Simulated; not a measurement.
# TlSc3BMg2In2, r2SCAN: a self-consistent calculation at fixed positions

Program: an electronic-structure code (development build), plane waves with its own PAW datasets. The cell is a stack of two films. It was generated, and needn't be a real material.

## Input

Lengths are in Å, energies in eV and positions fractional. Keys for the starting density, mixing and convergence are left out.

```yaml
crystal:
  lattice:
    - [4.650374, -0.012907, -0.006739]
    - [0.012907, -4.601593, 0.059358]
    - [-0.013619, -0.11996, 9.347983]
  atoms:
    - { symbol: Tl, position: [0.428513, 0.849793, 0.120776] }
    - { symbol: Sc, position: [0.9781, 0.313408, 0.123484] }
    - { symbol: Sc, position: [0.961836, 0.88024, 0.360764] }
    - { symbol: Sc, position: [0.455299, 0.352214, 0.358251] }
    - { symbol: B, position: [0.974518, 0.313249, 0.377309] }
    - { symbol: Mg, position: [0.361423, 0.606346, 0.871853] }
    - { symbol: Mg, position: [0.897376, 0.08874, 0.870399] }
    - { symbol: In, position: [0.864011, 0.616199, 0.626127] }
    - { symbol: In, position: [0.375524, 0.129248, 0.637856] }
kpoints:
  mp_grid: { grid: [4, 4, 2], shift: [0.0, 0.5, 0.5] }
magnetization:
  spin_polarized: false
scf:
  occupations: { method: fermi_dirac }
  lower_state_search: "off"
hamiltonian:
  pseudopotentials: { kind: paw }
  xc: r2scan
basis:
  ecutwfc: 500
```

## Result

- Free energy: -33112.6443 eV per cell, -3679.1827 eV per atom (its zero depends on the PAW datasets)
- Energy extrapolated to zero smearing: -33112.5513 eV per cell
- Valence electrons: 95
- k-points at the start of the run: 16
- Spin: not polarised

Electrons near each atom are the smooth valence density's integral over a sphere (radii in Å: Tl 1.40, Sc 1.40, B 1.15, Mg 1.40, In 1.40). The spheres may overlap, only waves up to 11 Å⁻¹ are summed, and the values aren't ionic charges.

| Atom | Electrons |
|---|---|
| Tl 1 | 11.48 |
| Sc 2 | 9.54 |
| Sc 3 | 9.79 |
| Sc 4 | 9.63 |
| B 5 | 2.92 |
| Mg 6 | 8.88 |
| Mg 7 | 8.88 |
| In 8 | 11.45 |
| In 9 | 11.48 |

Long-wave Fourier components of the smooth valence density, as its integral over the cell times exp(-iG·r), in electrons:

| h k l | d, Å | Re | Im |
|---|---|---|---|
| 0 0 1 | 9.346 | -2.27 | -1.61 |
| 0 0 2 | 4.673 | -5.11 | -2.78 |
| 1 0 0 | 4.650 | 2.59 | -4.00 |
| 0 1 0 | 4.600 | 2.78 | -2.78 |
| 0 1 1 | 4.170 | 0.64 | 1.34 |
| 1 0 -1 | 4.168 | -0.24 | -2.77 |
| 1 0 1 | 4.158 | -2.40 | -4.95 |
| 0 1 -1 | 4.086 | 4.53 | 4.09 |
| 0 1 2 | 3.321 | 0.67 | 0.86 |
| 1 0 -2 | 3.301 | 1.31 | -2.86 |
| 1 0 2 | 3.291 | -0.16 | 4.41 |
| 1 1 0 | 3.280 | 0.80 | -2.38 |
| 1 -1 0 | 3.261 | 3.45 | 1.33 |
| 0 1 -2 | 3.237 | -1.99 | 2.03 |

This state isn't known to be the ground state.
